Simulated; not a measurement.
# Sb2Te2Zn, a composed functional: a self-consistent calculation at fixed positions

Program: an electronic-structure code (development build), plane waves with its own PAW datasets. The cell is a known structure type with other elements put in, at an estimated volume. It was generated, and needn't be a real material.

## Input

Lengths are in Å, energies in eV and positions fractional. Keys for the starting density, mixing and convergence are left out.

```yaml
crystal:
  lattice:
    - [2.029564, 3.515304, 0.0]
    - [-2.029564, 3.515304, 0.0]
    - [0.0, -2.343536, 9.67193]
  atoms:
    - { symbol: Sb, position: [0.3942, 0.3942, 0.1826] }
    - { symbol: Sb, position: [0.6058, 0.6058, 0.8174] }
    - { symbol: Te, position: [0.7854, 0.7854, 0.3562] }
    - { symbol: Te, position: [0.2146, 0.2146, 0.6438] }
    - { symbol: Zn, position: [0.0, 0.0, 0.0] }
kpoints:
  mp_grid: { grid: [5, 5, 2], shift: [0.5, 0.5, 0.0] }
magnetization:
  spin_polarized: false
scf:
  occupations: { method: fermi_dirac, width: 0.0216 }
  lower_state_search: "off"
hamiltonian:
  pseudopotentials: { kind: paw }
  xc: { exchange: r2scan, correlation: pbe }
basis:
  ecutwfc: 500
```

## Result

- Free energy: -30310.2111 eV per cell, -6062.0422 eV per atom (its zero depends on the PAW datasets)
- Energy extrapolated to zero smearing: -30310.2099 eV per cell
- Valence electrons: 74
- k-points at the start of the run: 18
- Spin: not polarised

Electrons near each atom are the smooth valence density's integral over a sphere (radii in Å: Sb 1.40, Te 1.40, Zn 1.40). The spheres may overlap, only waves up to 11 Å⁻¹ are summed, and the values aren't ionic charges.

| Atom | Electrons |
|---|---|
| Sb 1 | 13.02 |
| Sb 2 | 13.02 |
| Te 3 | 14.09 |
| Te 4 | 14.09 |
| Zn 5 | 11.12 |

Long-wave Fourier components of the smooth valence density, as its integral over the cell times exp(-iG·r), in electrons:

| h k l | d, Å | Re | Im |
|---|---|---|---|
| 0 0 1 | 9.672 | 4.46 | 0.00 |
| 0 0 2 | 4.836 | -11.2 | 0.00 |
| 1 1 -1 | 3.490 | -1.79 | 0.00 |
| 0 1 0 | 3.490 | -1.78 | 0.00 |
| 1 0 0 | 3.490 | -1.78 | 0.00 |
| 1 1 0 | 3.416 | -5.09 | 0.00 |
| 0 1 -1 | 3.416 | -5.10 | 0.00 |
| 1 0 -1 | 3.416 | -5.10 | 0.00 |
| 0 0 3 | 3.224 | 8.83 | 0.00 |
| 1 1 -2 | 3.163 | 4.71 | 0.00 |
| 0 1 1 | 3.163 | 4.70 | 0.00 |
| 1 0 1 | 3.163 | 4.70 | 0.00 |
| 1 1 1 | 3.007 | 42.7 | 0.00 |
| 0 1 -2 | 3.007 | 42.7 | 0.00 |

This state isn't known to be the ground state.
